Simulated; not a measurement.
# Ga4Cl7H4, r2SCAN: a self-consistent calculation at fixed positions

Program: an electronic-structure code (development build), plane waves with its own PAW datasets. The cell is a crystal's, with a point defect. It was generated, and needn't be a real material.

## Input

Lengths are in Å, energies in eV and positions fractional. Keys for the starting density, mixing and convergence are left out.

```yaml
crystal:
  lattice:
    - [6.252155, -0.023683, 0.015353]
    - [3.148858, -5.988398, -0.028813]
    - [0.587787, -0.062745, -9.84278]
  atoms:
    - { symbol: Ga, position: [0.280097, 0.799604, 0.431242] }
    - { symbol: Ga, position: [0.961501, 0.736641, 0.079166] }
    - { symbol: Ga, position: [0.656237, 0.268782, 0.572413] }
    - { symbol: Ga, position: [0.056922, 0.323099, 0.914679] }
    - { symbol: Cl, position: [0.93079, 0.784683, 0.417925] }
    - { symbol: Cl, position: [0.241837, 0.780451, 0.080416] }
    - { symbol: Cl, position: [0.760969, 0.219292, 0.925934] }
    - { symbol: Cl, position: [0.458235, 0.63933, 0.639224] }
    - { symbol: Cl, position: [0.933877, 0.625506, 0.858586] }
    - { symbol: Cl, position: [0.554259, 0.369978, 0.348377] }
    - { symbol: Cl, position: [0.071786, 0.37729, 0.154312] }
    - { symbol: H, position: [0.408236, 0.874475, 0.367851] }
    - { symbol: H, position: [0.722018, 0.855993, 0.136038] }
    - { symbol: H, position: [0.615423, 0.083173, 0.622093] }
    - { symbol: H, position: [0.278089, 0.106129, 0.861079] }
kpoints:
  mp_grid: { grid: [3, 3, 2], shift: [0.0, 0.5, 0.5] }
magnetization:
  spin_polarized: false
scf:
  occupations: { method: gaussian, width: 0.0234 }
hamiltonian:
  pseudopotentials: { kind: paw }
  xc: r2scan
total_charge: -1
basis:
  ecutwfc: 500
```

## Result

- Free energy: -22812.8174 eV per cell, -1520.8545 eV per atom (its zero depends on the PAW datasets)
- Energy extrapolated to zero smearing: -22812.8174 eV per cell
- Valence electrons: 106
- k-points at the start of the run: 9
- Spin: not polarised

Electrons near each atom are the smooth valence density's integral over a sphere (radii in Å: Ga 1.40, Cl 1.28, H 0.66). The spheres may overlap, only waves up to 11 Å⁻¹ are summed, and the values aren't ionic charges.

| Atom | Electrons |
|---|---|
| Ga 1 | 12.33 |
| Ga 2 | 12.91 |
| Ga 3 | 12.23 |
| Ga 4 | 12.84 |
| Cl 5 | 6.23 |
| Cl 6 | 6.49 |
| Cl 7 | 6.26 |
| Cl 8 | 6.28 |
| Cl 9 | 6.55 |
| Cl 10 | 6.25 |
| Cl 11 | 6.27 |
| H 12 | 0.87 |
| H 13 | 0.75 |
| H 14 | 0.73 |
| H 15 | 0.66 |

Long-wave Fourier components of the smooth valence density, as its integral over the cell times exp(-iG·r), in electrons:

| h k l | d, Å | Re | Im |
|---|---|---|---|
| 0 0 1 | 9.844 | 4.51 | -3.45 |
| 0 1 0 | 5.976 | -13.6 | 6.57 |
| 1 1 0 | 5.548 | 15.6 | 7.52 |
| 1 0 0 | 5.517 | 16.7 | 0.08 |
| 0 1 1 | 5.136 | 9.86 | -6.94 |
| 0 1 -1 | 5.081 | -22.9 | 0.34 |
| 1 1 1 | 4.955 | -21.7 | -2.72 |
| 0 0 2 | 4.922 | 27.9 | 4.31 |
| 1 0 1 | 4.907 | 24.8 | -5.57 |
| 1 0 -1 | 4.723 | 43.6 | 2.29 |
| 1 1 -1 | 4.721 | -36.2 | 0.90 |
| 0 1 2 | 3.822 | 8.66 | 4.58 |
| 1 1 2 | 3.790 | 22.6 | -1.05 |
| 0 1 -2 | 3.776 | -1.93 | 3.32 |

This state isn't known to be the ground state.
